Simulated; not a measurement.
# K2O8S2, a composed functional: a self-consistent calculation at fixed positions

Program: an electronic-structure code (development build), plane waves with its own PAW datasets. The cell is strained, with displaced atoms. It was generated, and needn't be a real material.

## Input

Lengths are in Å, energies in eV and positions fractional. Keys for the starting density, mixing and convergence are left out.

```yaml
crystal:
  lattice:
    - [5.119176, -0.0207, 0.019409]
    - [-1.522576, 6.866409, 0.039269]
    - [0.010076, -1.624425, 5.071723]
  atoms:
    - { symbol: K, position: [0.172469, 0.807279, 0.483417] }
    - { symbol: K, position: [0.824807, 0.207388, 0.51516] }
    - { symbol: O, position: [0.089495, 0.063833, 0.03925] }
    - { symbol: O, position: [0.920958, 0.908441, 0.897014] }
    - { symbol: O, position: [0.281184, 0.23154, 0.705054] }
    - { symbol: O, position: [0.683461, 0.749995, 0.293017] }
    - { symbol: O, position: [0.494316, 0.251942, 0.122197] }
    - { symbol: O, position: [0.462219, 0.759609, 0.899874] }
    - { symbol: O, position: [0.212869, 0.442773, 0.099177] }
    - { symbol: O, position: [0.763444, 0.529722, 0.89426] }
    - { symbol: S, position: [0.240318, 0.23949, 0.011294] }
    - { symbol: S, position: [0.755819, 0.757507, 0.958131] }
kpoints:
  mp_grid: { grid: [4, 3, 4], shift: [0.5, 0.0, 0.5] }
magnetization:
  spin_polarized: false
scf:
  occupations: { method: fermi_dirac }
  lower_state_search: "off"
hamiltonian:
  pseudopotentials: { kind: paw }
  xc:
    exchange: { pbe: { weight: 1.0, kappa: 1.098, mu: 0.1758 } }
    correlation: { pbe: { weight: 1.0, beta: 0.0446 } }
basis:
  ecutwfc: 420
```

## Result

- Free energy: -9370.8015 eV per cell, -780.9001 eV per atom (its zero depends on the PAW datasets)
- Energy extrapolated to zero smearing: -9370.7876 eV per cell
- Valence electrons: 78
- k-points at the start of the run: 24
- Spin: not polarised

Electrons near each atom are the smooth valence density's integral over a sphere (radii in Å: K 1.40, O 0.95, S 1.32). The spheres may overlap, only waves up to 11 Å⁻¹ are summed, and the values aren't ionic charges.

| Atom | Electrons |
|---|---|
| K 1 | 7.88 |
| K 2 | 7.87 |
| O 3 | 6.50 |
| O 4 | 6.54 |
| O 5 | 5.75 |
| O 6 | 5.52 |
| O 7 | 6.02 |
| O 8 | 5.78 |
| O 9 | 5.98 |
| O 10 | 5.73 |
| S 11 | 11.09 |
| S 12 | 9.39 |

Long-wave Fourier components of the smooth valence density, as its integral over the cell times exp(-iG·r), in electrons:

| h k l | d, Å | Re | Im |
|---|---|---|---|
| 0 1 0 | 6.547 | 4.81 | -0.29 |
| 0 0 1 | 5.082 | 17.5 | 2.14 |
| 1 0 0 | 4.984 | 3.25 | -2.03 |
| 0 1 -1 | 4.763 | -3.64 | -1.80 |
| 1 -1 0 | 4.491 | 18.2 | -1.42 |
| 1 0 -1 | 3.674 | -3.29 | -4.54 |
| 1 -1 1 | 3.646 | 21.9 | 1.09 |
| 1 1 0 | 3.590 | -2.57 | -2.45 |
| 0 1 1 | 3.535 | -3.80 | 1.83 |
| 1 0 1 | 3.453 | -3.35 | 0.89 |
| 0 2 0 | 3.273 | -19.8 | 2.61 |
| 1 1 -1 | 3.271 | -17.6 | -1.58 |
| 0 2 -1 | 3.225 | 8.84 | 0.11 |
| 1 -1 -1 | 3.141 | 15.2 | -1.50 |

This state isn't known to be the ground state.
